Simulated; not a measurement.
# Os2Si2La, a composed functional: a self-consistent calculation at fixed positions

Program: an electronic-structure code (development build), plane waves with its own PAW datasets. The cell is a slab in vacuum. It was generated, and needn't be a real material.

## Input

Lengths are in Å, energies in eV and positions fractional. Keys for the starting density, mixing and convergence are left out.

```yaml
crystal:
  lattice:
    - [4.199288, 0.0, 0.0]
    - [2.11026, -5.457626, 0.0]
    - [0.0, 0.0, 19.69097026]
  atoms:
    - { symbol: Os, position: [0.860989, 0.330589, 0.51902076] }
    - { symbol: Os, position: [0.295844, 0.462667, 0.43166994] }
    - { symbol: Si, position: [0.478534, 0.067699, 0.49610431] }
    - { symbol: Si, position: [0.696683, 0.666249, 0.44717353] }
    - { symbol: La, position: [0.14782, 0.763838, 0.56833006] }
kpoints:
  mp_grid: { grid: [5, 4, 1], shift: [0.5, 0.0, 0.0] }
magnetization:
  spin_polarized: false
scf:
  occupations: { method: cold, width: 0.2415 }
  lower_state_search: "off"
hamiltonian:
  pseudopotentials: { kind: paw }
  xc: { exchange: { rpw86: 0.13, slater: 0.87 }, correlation: lda }
efield:
  axis: 3
  dipole_correction: true
basis:
  ecutwfc: 420
```

## Result

- Free energy: -29690.3903 eV per cell, -5938.0781 eV per atom (its zero depends on the PAW datasets)
- Energy extrapolated to zero smearing: -29690.3903 eV per cell
- Valence electrons: 51
- k-points at the start of the run: 11
- Spin: not polarised

Electrons near each atom are the smooth valence density's integral over a sphere (radii in Å: Os 1.40, Si 1.40, La 1.40). The spheres may overlap, only waves up to 11 Å⁻¹ are summed, and the values aren't ionic charges.

| Atom | Electrons |
|---|---|
| Os 1 | 14.83 |
| Os 2 | 14.81 |
| Si 3 | 3.52 |
| Si 4 | 3.86 |
| La 5 | 8.22 |

Long-wave Fourier components of the smooth valence density, as its integral over the cell times exp(-iG·r), in electrons:

| h k l | d, Å | Re | Im |
|---|---|---|---|
| 0 0 1 | 19.691 | -47.3 | -1.66 |
| 0 0 2 | 9.845 | 37.5 | 2.82 |
| 0 0 3 | 6.564 | -24.5 | -3.04 |
| 0 1 0 | 5.458 | -17.7 | -6.01 |
| 0 1 1 | 5.259 | 14.1 | 11.5 |
| 0 1 -1 | 5.259 | 18.4 | 1.29 |
| 0 0 4 | 4.923 | 11.8 | 2.13 |
| 0 1 2 | 4.773 | -8.97 | -16.2 |
| 0 1 -2 | 4.773 | -15.8 | 1.47 |
| 0 1 3 | 4.197 | 3.75 | 18.6 |
| 0 1 -3 | 4.197 | 10.6 | -1.84 |
| 0 0 5 | 3.938 | -1.89 | -0.27 |
| 1 1 0 | 3.922 | 6.57 | 2.72 |
| 1 0 0 | 3.917 | 5.13 | -5.14 |

This state isn't known to be the ground state.
